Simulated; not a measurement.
# Ni4Eu2Ga6, PBE: a self-consistent calculation at fixed positions

Program: an electronic-structure code (development build), plane waves with its own PAW datasets. The cell is a known structure type with other elements put in, then strained and with its atoms displaced. It was generated, and needn't be a real material.

## Input

Lengths are in Å, energies in eV and positions fractional. Keys for the starting density, mixing and convergence are left out.

```yaml
crystal:
  lattice:
    - [5.116327, 3.945888, -0.061465]
    - [5.204484, -4.061956, -0.040293]
    - [0.052165, 0.01429, -5.39622]
  atoms:
    - { symbol: Ni, position: [0.185079, 0.247165, 0.054177] }
    - { symbol: Ni, position: [0.77455, 0.812042, 0.514283] }
    - { symbol: Ni, position: [0.83611, 0.790682, 0.069463] }
    - { symbol: Ni, position: [0.199459, 0.260809, 0.466192] }
    - { symbol: Eu, position: [0.393864, 0.597861, 0.744271] }
    - { symbol: Eu, position: [0.667017, 0.315229, 0.22451] }
    - { symbol: Ga, position: [0.604502, 0.077961, 0.752506] }
    - { symbol: Ga, position: [0.414371, 0.865783, 0.242516] }
    - { symbol: Ga, position: [0.078633, 0.570044, 0.225889] }
    - { symbol: Ga, position: [0.940511, 0.46669, 0.748653] }
    - { symbol: Ga, position: [0.951045, 0.091093, 0.784288] }
    - { symbol: Ga, position: [0.079218, 0.906022, 0.239066] }
kpoints:
  mp_grid: { grid: [3, 3, 4], shift: [0.5, 0.5, 0.5] }
magnetization:
  spin_polarized: false
scf:
  occupations: { method: fermi_dirac }
  lower_state_search: "off"
hamiltonian:
  pseudopotentials: { kind: paw }
  xc: pbe
basis:
  ecutwfc: 420
```

## Result

- Free energy: -63577.5298 eV per cell, -5298.1275 eV per atom (its zero depends on the PAW datasets)
- Energy extrapolated to zero smearing: -63576.5852 eV per cell
- Valence electrons: 184
- k-points at the start of the run: 18
- Spin: not polarised

Electrons near each atom are the smooth valence density's integral over a sphere (radii in Å: Ni 1.38, Eu 1.40, Ga 1.40). The spheres may overlap, only waves up to 11 Å⁻¹ are summed, and the values aren't ionic charges.

| Atom | Electrons |
|---|---|
| Ni 1 | 17.76 |
| Ni 2 | 17.64 |
| Ni 3 | 18.06 |
| Ni 4 | 17.62 |
| Eu 5 | 14.71 |
| Eu 6 | 14.71 |
| Ga 7 | 12.17 |
| Ga 8 | 12.15 |
| Ga 9 | 12.76 |
| Ga 10 | 12.16 |
| Ga 11 | 12.19 |
| Ga 12 | 12.74 |

Long-wave Fourier components of the smooth valence density, as its integral over the cell times exp(-iG·r), in electrons:

| h k l | d, Å | Re | Im |
|---|---|---|---|
| 0 1 0 | 6.395 | 7.89 | -0.73 |
| 1 0 0 | 6.258 | 28.0 | 1.05 |
| 0 0 1 | 5.395 | 5.23 | -14.3 |
| 1 1 0 | 5.159 | -29.8 | 11.7 |
| 0 1 1 | 4.139 | 9.72 | -6.88 |
| 1 0 1 | 4.120 | -5.63 | -8.77 |
| 0 1 -1 | 4.108 | -9.40 | 2.73 |
| 1 0 -1 | 4.054 | 23.2 | 6.99 |
| 1 -1 0 | 4.003 | 24.7 | 15.2 |
| 1 1 1 | 3.766 | 7.49 | 6.20 |
| 1 1 -1 | 3.693 | 8.13 | -5.32 |
| 1 -1 1 | 3.224 | -32.3 | -8.98 |
| 1 -1 -1 | 3.206 | 25.6 | -6.03 |
| 0 2 0 | 3.197 | -27.6 | 14.3 |

This state isn't known to be the ground state.
